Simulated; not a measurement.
# Ga4Pt12, PBE: a self-consistent calculation at fixed positions

Program: an electronic-structure code (development build), plane waves with its own PAW datasets. The cell matches entry 1523390 of the Crystallography Open Database, at 1.047 times its volume per atom.

## Input

Lengths are in Å, energies in eV and positions fractional. Keys for the starting density, mixing and convergence are left out.

```yaml
crystal:
  lattice:
    - [5.556859, 0.0, 0.0]
    - [0.0, 5.556859, 0.0]
    - [0.0, 0.0, 8.007855]
  atoms:
    - { symbol: Ga, position: [0.0, 0.5, 0.258] }
    - { symbol: Ga, position: [0.5, 0.0, 0.258] }
    - { symbol: Ga, position: [0.5, 0.0, 0.742] }
    - { symbol: Ga, position: [0.0, 0.5, 0.742] }
    - { symbol: Pt, position: [0.231, 0.731, 0.0] }
    - { symbol: Pt, position: [0.269, 0.231, 0.0] }
    - { symbol: Pt, position: [0.769, 0.269, 0.0] }
    - { symbol: Pt, position: [0.731, 0.769, 0.0] }
    - { symbol: Pt, position: [0.0, 0.0, 0.251] }
    - { symbol: Pt, position: [0.5, 0.5, 0.749] }
    - { symbol: Pt, position: [0.0, 0.0, 0.749] }
    - { symbol: Pt, position: [0.5, 0.5, 0.251] }
    - { symbol: Pt, position: [0.29, 0.79, 0.5] }
    - { symbol: Pt, position: [0.21, 0.29, 0.5] }
    - { symbol: Pt, position: [0.71, 0.21, 0.5] }
    - { symbol: Pt, position: [0.79, 0.71, 0.5] }
kpoints:
  mp_grid: { grid: [3, 3, 3], shift: [0.0, 0.0, 0.0] }
magnetization:
  spin_polarized: false
scf:
  occupations: { method: fermi_dirac }
  lower_state_search: "off"
hamiltonian:
  pseudopotentials: { kind: paw }
  xc: pbe
basis:
  ecutwfc: 420
```

## Result

- Free energy: -165415.3567 eV per cell, -10338.4598 eV per atom (its zero depends on the PAW datasets)
- Energy extrapolated to zero smearing: -165415.2059 eV per cell
- Valence electrons: 268
- k-points at the start of the run: 6
- Spin: not polarised

Electrons near each atom are the smooth valence density's integral over a sphere (radii in Å: Ga 1.40, Pt 1.40). The spheres may overlap, only waves up to 11 Å⁻¹ are summed, and the values aren't ionic charges.

| Atom | Electrons |
|---|---|
| Ga 1 | 12.16 |
| Ga 2 | 12.16 |
| Ga 3 | 12.16 |
| Ga 4 | 12.16 |
| Pt 5 | 16.99 |
| Pt 6 | 16.99 |
| Pt 7 | 16.99 |
| Pt 8 | 16.99 |
| Pt 9 | 17.00 |
| Pt 10 | 17.00 |
| Pt 11 | 17.00 |
| Pt 12 | 17.00 |
| Pt 13 | 17.08 |
| Pt 14 | 17.08 |
| Pt 15 | 17.08 |
| Pt 16 | 17.08 |

Long-wave Fourier components of the smooth valence density, as its integral over the cell times exp(-iG·r), in electrons:

| h k l | d, Å | Re | Im |
|---|---|---|---|
| 0 0 1 | 8.008 | -2.85 | 0.00 |
| 0 0 2 | 4.004 | 12.5 | 0.00 |
| 1 1 0 | 3.929 | 7.93 | 0.00 |
| 1 -1 0 | 3.929 | 7.93 | 0.00 |
| 1 1 1 | 3.527 | 4.03 | 0.00 |
| 1 1 -1 | 3.527 | 4.03 | 0.00 |
| 1 -1 1 | 3.527 | 4.03 | 0.00 |
| 1 -1 -1 | 3.527 | 4.03 | 0.00 |
| 1 1 2 | 2.804 | -9.07 | 0.00 |
| 1 1 -2 | 2.804 | -9.07 | 0.00 |
| 1 -1 2 | 2.804 | -9.07 | 0.00 |
| 1 -1 -2 | 2.804 | -9.07 | 0.00 |
| 0 2 0 | 2.778 | 0.59 | 0.00 |
| 2 0 0 | 2.778 | 0.59 | 0.00 |

This state isn't known to be the ground state.
